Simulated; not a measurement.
# Ca4Au4Bi2, PBE: a self-consistent calculation at fixed positions

Program: an electronic-structure code (development build), plane waves with its own PAW datasets. The cell is a crystal's, with a point defect. It was generated, and needn't be a real material.

## Input

Lengths are in Å, energies in eV and positions fractional. Keys for the starting density, mixing and convergence are left out.

```yaml
crystal:
  lattice:
    - [7.977692, 0.072392, 0.053617]
    - [0.072392, 8.068609, 0.214157]
    - [0.025517, 0.101921, 4.089134]
  atoms:
    - { symbol: Ca, position: [0.184457, 0.64601, 0.422499] }
    - { symbol: Ca, position: [0.327393, 0.143017, 0.521397] }
    - { symbol: Ca, position: [0.822649, 0.311904, 0.561097] }
    - { symbol: Ca, position: [0.671835, 0.855047, 0.597398] }
    - { symbol: Au, position: [0.566597, 0.115185, 0.980276] }
    - { symbol: Au, position: [0.828862, 0.649705, 0.963832] }
    - { symbol: Bi, position: [0.353135, 0.862848, 0.980157] }
    - { symbol: Au, position: [0.119052, 0.388673, 0.953557] }
    - { symbol: Au, position: [0.020309, 0.016578, 0.961753] }
    - { symbol: Bi, position: [0.500745, 0.532735, 0.040616] }
kpoints:
  mp_grid: { grid: [3, 3, 5], shift: [0.0, 0.0, 0.5] }
magnetization:
  spin_polarized: false
scf:
  occupations: { method: fermi_dirac, width: 0.0848 }
  lower_state_search: "off"
hamiltonian:
  pseudopotentials: { kind: paw }
  xc: pbe
basis:
  ecutwfc: 420
```

## Result

- Free energy: -84661.8038 eV per cell, -8466.1804 eV per atom (its zero depends on the PAW datasets)
- Energy extrapolated to zero smearing: -84661.7500 eV per cell
- Valence electrons: 146
- k-points at the start of the run: 23
- Spin: not polarised

Electrons near each atom are the smooth valence density's integral over a sphere (radii in Å: Ca 1.40, Au 1.40, Bi 1.40). The spheres may overlap, only waves up to 11 Å⁻¹ are summed, and the values aren't ionic charges.

| Atom | Electrons |
|---|---|
| Ca 1 | 8.54 |
| Ca 2 | 8.57 |
| Ca 3 | 8.36 |
| Ca 4 | 8.64 |
| Au 5 | 17.97 |
| Au 6 | 17.86 |
| Bi 7 | 13.20 |
| Au 8 | 17.81 |
| Au 9 | 17.72 |
| Bi 10 | 12.89 |

Long-wave Fourier components of the smooth valence density, as its integral over the cell times exp(-iG·r), in electrons:

| h k l | d, Å | Re | Im |
|---|---|---|---|
| 0 1 0 | 8.060 | 4.74 | 1.31 |
| 1 0 0 | 7.976 | 0.22 | -2.48 |
| 1 1 0 | 5.720 | -15.7 | -3.84 |
| 1 -1 0 | 5.620 | -3.80 | 0.35 |
| 0 0 1 | 4.085 | 51.8 | 15.8 |
| 0 2 0 | 4.030 | 11.8 | -12.7 |
| 2 0 0 | 3.988 | 7.64 | -6.52 |
| 0 1 1 | 3.721 | 4.68 | 9.61 |
| 1 0 1 | 3.654 | -4.51 | 5.42 |
| 1 2 0 | 3.623 | 14.5 | 2.91 |
| 1 0 -1 | 3.618 | 9.28 | -5.33 |
| 2 1 0 | 3.600 | -2.71 | -14.1 |
| 1 -2 0 | 3.572 | -9.77 | -18.3 |
| 0 1 -1 | 3.571 | -2.33 | -3.69 |

This state isn't known to be the ground state.
